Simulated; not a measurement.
# Er2Nb2O8, a composed functional: a self-consistent calculation at fixed positions

Program: an electronic-structure code (development build), plane waves with its own PAW datasets. The cell is a known structure type with other elements put in, at an estimated volume. It was generated, and needn't be a real material.

## Input

Lengths are in Å, energies in eV and positions fractional. Keys for the starting density, mixing and convergence are left out.

```yaml
crystal:
  lattice:
    - [-0.400603, 0.0, 5.020362]
    - [5.262713, 0.0, 0.0]
    - [2.431055, 5.437739, 2.510181]
  atoms:
    - { symbol: Er, position: [0.87901, 0.12901, 0.24198] }
    - { symbol: Er, position: [0.12099, 0.87099, 0.75802] }
    - { symbol: Nb, position: [0.35628, 0.60628, 0.28744] }
    - { symbol: Nb, position: [0.64372, 0.39372, 0.71256] }
    - { symbol: O, position: [0.49157, 0.28591, 0.43614] }
    - { symbol: O, position: [0.07229, 0.77795, 0.43614] }
    - { symbol: O, position: [0.50843, 0.71409, 0.56386] }
    - { symbol: O, position: [0.92771, 0.22205, 0.56386] }
    - { symbol: O, position: [0.78732, 0.44772, 0.9203] }
    - { symbol: O, position: [0.29238, 0.13198, 0.9203] }
    - { symbol: O, position: [0.21268, 0.55228, 0.0797] }
    - { symbol: O, position: [0.70762, 0.86802, 0.0797] }
kpoints:
  mp_grid: { grid: [4, 4, 4], shift: [0.0, 0.0, 0.0] }
magnetization:
  spin_polarized: false
scf:
  occupations: { method: fermi_dirac }
  lower_state_search: "off"
hamiltonian:
  pseudopotentials: { kind: paw }
  xc: { exchange: { rpw86: 0.68, rpbe: 0.32 }, correlation: lyp }
basis:
  ecutwfc: 420
```

## Result

- Free energy: -38009.0633 eV per cell, -3167.4219 eV per atom (its zero depends on the PAW datasets)
- Energy extrapolated to zero smearing: -38008.5200 eV per cell
- Valence electrons: 118
- k-points at the start of the run: 24
- Spin: not polarised

Electrons near each atom are the smooth valence density's integral over a sphere (radii in Å: Er 1.40, Nb 1.40, O 0.95). The spheres may overlap, only waves up to 11 Å⁻¹ are summed, and the values aren't ionic charges.

| Atom | Electrons |
|---|---|
| Er 1 | 20.00 |
| Er 2 | 20.00 |
| Nb 3 | 12.38 |
| Nb 4 | 12.38 |
| O 5 | 5.81 |
| O 6 | 5.81 |
| O 7 | 5.81 |
| O 8 | 5.81 |
| O 9 | 5.82 |
| O 10 | 5.82 |
| O 11 | 5.82 |
| O 12 | 5.82 |

Long-wave Fourier components of the smooth valence density, as its integral over the cell times exp(-iG·r), in electrons:

| h k l | d, Å | Re | Im |
|---|---|---|---|
| 0 0 1 | 5.438 | -3.76 | 0.00 |
| 0 1 0 | 4.725 | 6.44 | 0.00 |
| 0 1 1 | 4.725 | -6.44 | 0.00 |
| 1 0 0 | 4.558 | 12.8 | 0.00 |
| 1 0 1 | 4.558 | 12.8 | 0.00 |
| 1 -1 1 | 3.104 | 43.4 | 0.00 |
| 1 -1 -1 | 3.104 | -43.4 | 0.00 |
| 0 1 2 | 2.982 | -9.83 | 0.00 |
| 0 1 -1 | 2.982 | 9.83 | 0.00 |
| 1 0 2 | 2.939 | -4.49 | 0.00 |
| 1 0 -1 | 2.939 | -4.49 | 0.00 |
| 1 1 0 | 2.938 | 40.9 | 0.00 |
| 1 1 2 | 2.938 | -40.9 | 0.00 |
| 0 0 2 | 2.719 | -16.6 | 0.00 |

This state isn't known to be the ground state.
